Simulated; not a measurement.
# Be4K3F16Pb2, a composed functional: a self-consistent calculation at fixed positions

Program: an electronic-structure code (development build), plane waves with its own PAW datasets. The cell is a crystal's, with a point defect. It was generated, and needn't be a real material.

## Input

Lengths are in Å, energies in eV and positions fractional. Keys for the starting density, mixing and convergence are left out.

```yaml
crystal:
  lattice:
    - [5.488915, 3.208737, -6.9307]
    - [-2.708781, 4.753203, 0.000874]
    - [2.751981, 1.610603, 6.939582]
  atoms:
    - { symbol: Be, position: [0.095713, 0.493797, 0.317563] }
    - { symbol: Be, position: [0.587947, 0.003709, 0.804517] }
    - { symbol: Be, position: [0.411642, 0.996866, 0.176468] }
    - { symbol: Be, position: [0.896404, 0.489876, 0.675411] }
    - { symbol: K, position: [0.793849, 0.986139, 0.41159] }
    - { symbol: K, position: [0.202103, 0.001105, 0.581446] }
    - { symbol: K, position: [0.706221, 0.501684, 0.096429] }
    - { symbol: F, position: [0.166511, 0.497873, 0.161786] }
    - { symbol: F, position: [0.666659, 0.998194, 0.655166] }
    - { symbol: F, position: [0.328667, 0.018626, 0.341269] }
    - { symbol: F, position: [0.833647, 0.499351, 0.840549] }
    - { symbol: Pb, position: [0.999821, 0.006279, 0.997811] }
    - { symbol: Pb, position: [0.504468, 0.493023, 0.492647] }
    - { symbol: F, position: [0.49141, 0.231526, 0.787972] }
    - { symbol: F, position: [0.984246, 0.728939, 0.282761] }
    - { symbol: F, position: [0.491823, 0.770618, 0.78962] }
    - { symbol: F, position: [0.994268, 0.279371, 0.283267] }
    - { symbol: F, position: [0.226518, 0.507258, 0.516868] }
    - { symbol: F, position: [0.729244, 0.993214, 0.016686] }
    - { symbol: F, position: [0.002665, 0.266945, 0.70572] }
    - { symbol: F, position: [0.50486, 0.76068, 0.211116] }
    - { symbol: F, position: [0.279261, 0.006716, 0.991689] }
    - { symbol: F, position: [0.77763, 0.513888, 0.49491] }
    - { symbol: F, position: [0.001969, 0.741452, 0.708138] }
    - { symbol: F, position: [0.506318, 0.22635, 0.223192] }
kpoints:
  mp_grid: { grid: [2, 4, 3], shift: [0.5, 0.0, 0.0] }
magnetization:
  spin_polarized: false
scf:
  occupations: { method: cold, width: 0.0316 }
  lower_state_search: "off"
hamiltonian:
  pseudopotentials: { kind: paw }
  xc:
    exchange: { pbe: { weight: 1.0, kappa: 1.104, mu: 0.2509 } }
    correlation: pbesol
basis:
  ecutwfc: 420
```

## Result

- Free energy: -42056.7534 eV per cell, -1682.2701 eV per atom (its zero depends on the PAW datasets)
- Energy extrapolated to zero smearing: -42056.7548 eV per cell
- Valence electrons: 175
- k-points at the start of the run: 12
- Spin: not polarised

Electrons near each atom are the smooth valence density's integral over a sphere (radii in Å: Be 1.31, K 1.40, F 0.96, Pb 1.40). The spheres may overlap, only waves up to 11 Å⁻¹ are summed, and the values aren't ionic charges.

| Atom | Electrons |
|---|---|
| Be 1 | 5.93 |
| Be 2 | 5.49 |
| Be 3 | 5.98 |
| Be 4 | 6.23 |
| K 5 | 7.86 |
| K 6 | 7.85 |
| K 7 | 7.84 |
| F 8 | 6.70 |
| F 9 | 6.75 |
| F 10 | 6.69 |
| F 11 | 6.74 |
| Pb 12 | 11.57 |
| Pb 13 | 11.60 |
| F 14 | 6.75 |
| F 15 | 6.74 |
| F 16 | 6.73 |
| F 17 | 6.79 |
| F 18 | 6.74 |
| F 19 | 6.72 |
| F 20 | 6.75 |
| F 21 | 6.76 |
| F 22 | 6.74 |
| F 23 | 6.82 |
| F 24 | 6.70 |
| F 25 | 6.77 |

Long-wave Fourier components of the smooth valence density, as its integral over the cell times exp(-iG·r), in electrons:

| h k l | d, Å | Re | Im |
|---|---|---|---|
| 1 0 0 | 8.671 | 2.50 | 8.60 |
| 0 0 1 | 7.041 | -7.68 | -5.26 |
| 1 0 -1 | 6.937 | 13.3 | 3.91 |
| 0 1 0 | 5.471 | 6.98 | -0.17 |
| 1 0 1 | 4.654 | -1.40 | 6.36 |
| 1 1 0 | 4.648 | -2.78 | -6.29 |
| 1 -1 0 | 4.606 | 2.40 | -7.31 |
| 2 0 -1 | 4.565 | 3.85 | -4.51 |
| 0 1 1 | 4.338 | 16.7 | 4.23 |
| 2 0 0 | 4.335 | 17.7 | -1.61 |
| 0 1 -1 | 4.302 | 17.3 | -4.62 |
| 1 -1 -1 | 4.296 | -4.79 | -1.25 |
| 1 1 -1 | 4.295 | -4.33 | -7.16 |
| 1 0 -2 | 3.818 | 5.25 | 2.87 |

This state isn't known to be the ground state.
